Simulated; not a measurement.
# Mo2Ag6Na8, PBE: a self-consistent calculation at fixed positions

Program: an electronic-structure code (development build), plane waves with its own PAW datasets. The cell is disordered. It was generated, and needn't be a real material.

## Input

Lengths are in Å, energies in eV and positions fractional. Keys for the starting density, mixing and convergence are left out.

```yaml
crystal:
  lattice:
    - [8.265221, 2.148424, 1.696817]
    - [0.057094, 5.627929, 0.41805]
    - [-0.118448, 0.290983, 7.906526]
  atoms:
    - { symbol: Mo, position: [0.461995, 0.357326, 0.540162] }
    - { symbol: Mo, position: [0.517868, 0.517542, 0.184749] }
    - { symbol: Ag, position: [0.722357, 0.354999, 0.753393] }
    - { symbol: Ag, position: [0.115889, 0.491893, 0.75343] }
    - { symbol: Ag, position: [0.930403, 0.731101, 0.465535] }
    - { symbol: Ag, position: [0.40351, 0.008717, 0.242489] }
    - { symbol: Ag, position: [0.3421, 0.737822, 0.765468] }
    - { symbol: Ag, position: [0.219587, 0.446917, 0.34353] }
    - { symbol: Na, position: [0.73129, 0.035817, 0.134307] }
    - { symbol: Na, position: [0.995239, 0.575868, 0.108675] }
    - { symbol: Na, position: [0.749075, 0.835422, 0.799712] }
    - { symbol: Na, position: [0.08799, 0.015837, 0.194048] }
    - { symbol: Na, position: [0.794219, 0.337694, 0.387055] }
    - { symbol: Na, position: [0.020229, 0.042488, 0.836433] }
    - { symbol: Na, position: [0.59184, 0.828162, 0.500412] }
    - { symbol: Na, position: [0.411054, 0.148506, 0.888917] }
kpoints:
  mp_grid: { grid: [2, 4, 3], shift: [0.5, 0.5, 0.5] }
magnetization:
  spin_polarized: false
scf:
  occupations: { method: fermi_dirac }
  lower_state_search: "off"
hamiltonian:
  pseudopotentials: { kind: paw }
  xc: pbe
basis:
  ecutwfc: 420
```

## Result

- Free energy: -67336.6838 eV per cell, -4208.5427 eV per atom (its zero depends on the PAW datasets)
- Energy extrapolated to zero smearing: -67336.4982 eV per cell
- Valence electrons: 214
- k-points at the start of the run: 12
- Spin: not polarised

Electrons near each atom are the smooth valence density's integral over a sphere (radii in Å: Mo 1.40, Ag 1.40, Na 1.40). The spheres may overlap, only waves up to 11 Å⁻¹ are summed, and the values aren't ionic charges.

| Atom | Electrons |
|---|---|
| Mo 1 | 12.33 |
| Mo 2 | 12.27 |
| Ag 3 | 17.99 |
| Ag 4 | 18.01 |
| Ag 5 | 18.05 |
| Ag 6 | 18.09 |
| Ag 7 | 18.02 |
| Ag 8 | 18.13 |
| Na 9 | 8.41 |
| Na 10 | 8.39 |
| Na 11 | 8.39 |
| Na 12 | 8.35 |
| Na 13 | 8.45 |
| Na 14 | 8.38 |
| Na 15 | 8.48 |
| Na 16 | 8.39 |

Long-wave Fourier components of the smooth valence density, as its integral over the cell times exp(-iG·r), in electrons:

| h k l | d, Å | Re | Im |
|---|---|---|---|
| 1 0 0 | 8.266 | -8.86 | -11.2 |
| 0 0 1 | 7.754 | -17.6 | 4.06 |
| 1 0 1 | 6.195 | -7.91 | 2.75 |
| 0 1 0 | 5.423 | -23.1 | 4.73 |
| 1 0 -1 | 5.236 | 8.21 | -10.1 |
| 1 1 0 | 5.181 | -7.42 | 22.7 |
| 1 1 1 | 4.679 | 12.6 | 2.47 |
| 0 1 1 | 4.581 | 17.0 | -21.4 |
| 0 1 -1 | 4.319 | 27.6 | 7.08 |
| 2 0 0 | 4.133 | 4.04 | 10.1 |
| 1 -1 0 | 4.082 | -16.0 | -3.21 |
| 1 1 -1 | 4.014 | 5.37 | -32.6 |
| 2 0 1 | 3.929 | 8.51 | -24.4 |
| 0 0 2 | 3.877 | -53.6 | 17.0 |

This state isn't known to be the ground state.
